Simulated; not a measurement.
# Hf2NBr, HSE06: a self-consistent calculation at fixed positions

Program: an electronic-structure code (development build), plane waves with its own PAW datasets. The cell is a known structure type with other elements put in, at an estimated volume. It was generated, and needn't be a real material.

## Input

Lengths are in Å, energies in eV and positions fractional. Keys for the starting density, mixing and convergence are left out.

```yaml
crystal:
  lattice:
    - [3.588751, 0.0, 0.0]
    - [-1.794375, 3.107951, 0.0]
    - [0.0, -2.071964, 6.643195]
  atoms:
    - { symbol: Hf, position: [0.2277, 0.4554, 0.6831] }
    - { symbol: Hf, position: [0.7723, 0.5446, 0.3169] }
    - { symbol: "N", position: [0.5, 0.0, 0.5] }
    - { symbol: Br, position: [0.0, 0.0, 0.0] }
kpoints:
  mp_grid: { grid: [4, 4, 2], shift: [0, 0, 0] }
magnetization:
  spin_polarized: false
scf:
  occupations: { method: fermi_dirac }
hamiltonian:
  pseudopotentials: { kind: paw }
  xc: hse06
basis:
  ecutwfc: 420
```

## Result

The hybrid ran on the mesh above. Its free energy and density were then corrected to a 6×6×3 mesh, by adding the change that a PBE run showed between the two meshes.

- Free energy: -34614.3227 eV per cell, -8653.5807 eV per atom (its zero depends on the PAW datasets)
- Valence electrons: 64
- k-points at the start of the run: 14
- Spin: not polarised

Electrons near each atom are the smooth valence density's integral over a sphere (radii in Å: Hf 1.40, N 1.02, Br 1.40). The spheres may overlap, only waves up to 11 Å⁻¹ are summed, and the values aren't ionic charges.

| Atom | Electrons |
|---|---|
| Hf 1 | 23.86 |
| Hf 2 | 23.86 |
| N 3 | 4.76 |
| Br 4 | 6.21 |

Long-wave Fourier components of the smooth valence density, as its integral over the cell times exp(-iG·r), in electrons:

| h k l | d, Å | Re | Im |
|---|---|---|---|
| 0 0 1 | 6.643 | -18.2 | 0.00 |
| 0 0 2 | 3.322 | -17.6 | 0.00 |
| 1 0 0 | 3.071 | 4.39 | 0.00 |
| 1 -1 0 | 3.071 | 4.39 | 0.00 |
| 0 1 -1 | 3.071 | 4.39 | 0.00 |
| 1 0 -1 | 2.967 | -26.9 | 0.00 |
| 1 -1 1 | 2.967 | -26.9 | 0.00 |
| 0 1 0 | 2.967 | -26.9 | 0.00 |
| 1 0 1 | 2.637 | 31.7 | 0.00 |
| 1 -1 -1 | 2.637 | 31.7 | 0.00 |
| 0 1 -2 | 2.637 | 31.7 | 0.00 |
| 1 0 -2 | 2.451 | 18.3 | 0.00 |
| 1 -1 2 | 2.451 | 18.3 | 0.00 |
| 0 1 1 | 2.451 | 18.3 | 0.00 |

This state isn't known to be the ground state.
